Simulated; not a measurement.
# TmCo2Ge2, r2SCAN: a self-consistent calculation at fixed positions

Program: an electronic-structure code (development build), plane waves with its own PAW datasets. The cell is a known structure type with other elements put in, then strained and with its atoms displaced. It was generated, and needn't be a real material.

## Input

Lengths are in Å, energies in eV and positions fractional. Keys for the starting density, mixing and convergence are left out.

```yaml
crystal:
  lattice:
    - [-0.033331, 4.082713, -0.04431]
    - [4.066627, -0.033331, -0.029745]
    - [2.053725, 2.079923, -5.170043]
  atoms:
    - { symbol: Tm, position: [0.99725, 0.010394, 0.992782] }
    - { symbol: Co, position: [0.749854, 0.233652, 0.505773] }
    - { symbol: Co, position: [0.225952, 0.765958, 0.478365] }
    - { symbol: Ge, position: [0.367179, 0.383102, 0.254455] }
    - { symbol: Ge, position: [0.635643, 0.620615, 0.732173] }
kpoints:
  mp_grid: { grid: [5, 5, 4], shift: [0.5, 0.0, 0.5] }
magnetization:
  spin_polarized: false
scf:
  occupations: { method: gaussian, width: 0.1084 }
  lower_state_search: standard
hamiltonian:
  pseudopotentials: { kind: paw }
  xc: r2scan
basis:
  ecutwfc: 500
```

## Result

- Free energy: -31792.7495 eV per cell, -6358.5499 eV per atom (its zero depends on the PAW datasets)
- Energy extrapolated to zero smearing: -31792.7020 eV per cell
- Valence electrons: 85
- k-points at the start of the run: 50
- Spin: not polarised

Electrons near each atom are the smooth valence density's integral over a sphere (radii in Å: Tm 1.40, Co 1.39, Ge 1.40). The spheres may overlap, only waves up to 11 Å⁻¹ are summed, and the values aren't ionic charges.

| Atom | Electrons |
|---|---|
| Tm 1 | 20.87 |
| Co 2 | 16.79 |
| Co 3 | 16.83 |
| Ge 4 | 13.30 |
| Ge 5 | 13.33 |

Long-wave Fourier components of the smooth valence density, as its integral over the cell times exp(-iG·r), in electrons:

| h k l | d, Å | Re | Im |
|---|---|---|---|
| 0 0 1 | 5.132 | -12.4 | -0.69 |
| 1 0 1 | 3.821 | -2.04 | 0.03 |
| 0 1 1 | 3.799 | 3.66 | -0.80 |
| 1 0 0 | 3.765 | 5.31 | 0.59 |
| 0 1 0 | 3.761 | 4.52 | -0.97 |
| 1 -1 0 | 2.905 | 9.92 | -0.51 |
| 1 1 1 | 2.857 | 9.69 | -2.78 |
| 1 0 2 | 2.651 | 33.9 | 3.61 |
| 0 1 2 | 2.637 | 27.6 | 1.26 |
| 0 1 -1 | 2.599 | 22.9 | -2.08 |
| 1 0 -1 | 2.594 | 28.6 | -1.11 |
| 0 0 2 | 2.566 | 19.3 | 2.08 |
| 1 -1 1 | 2.533 | 36.5 | 4.58 |
| 1 1 2 | 2.524 | 34.2 | 4.46 |

This state isn't known to be the ground state.
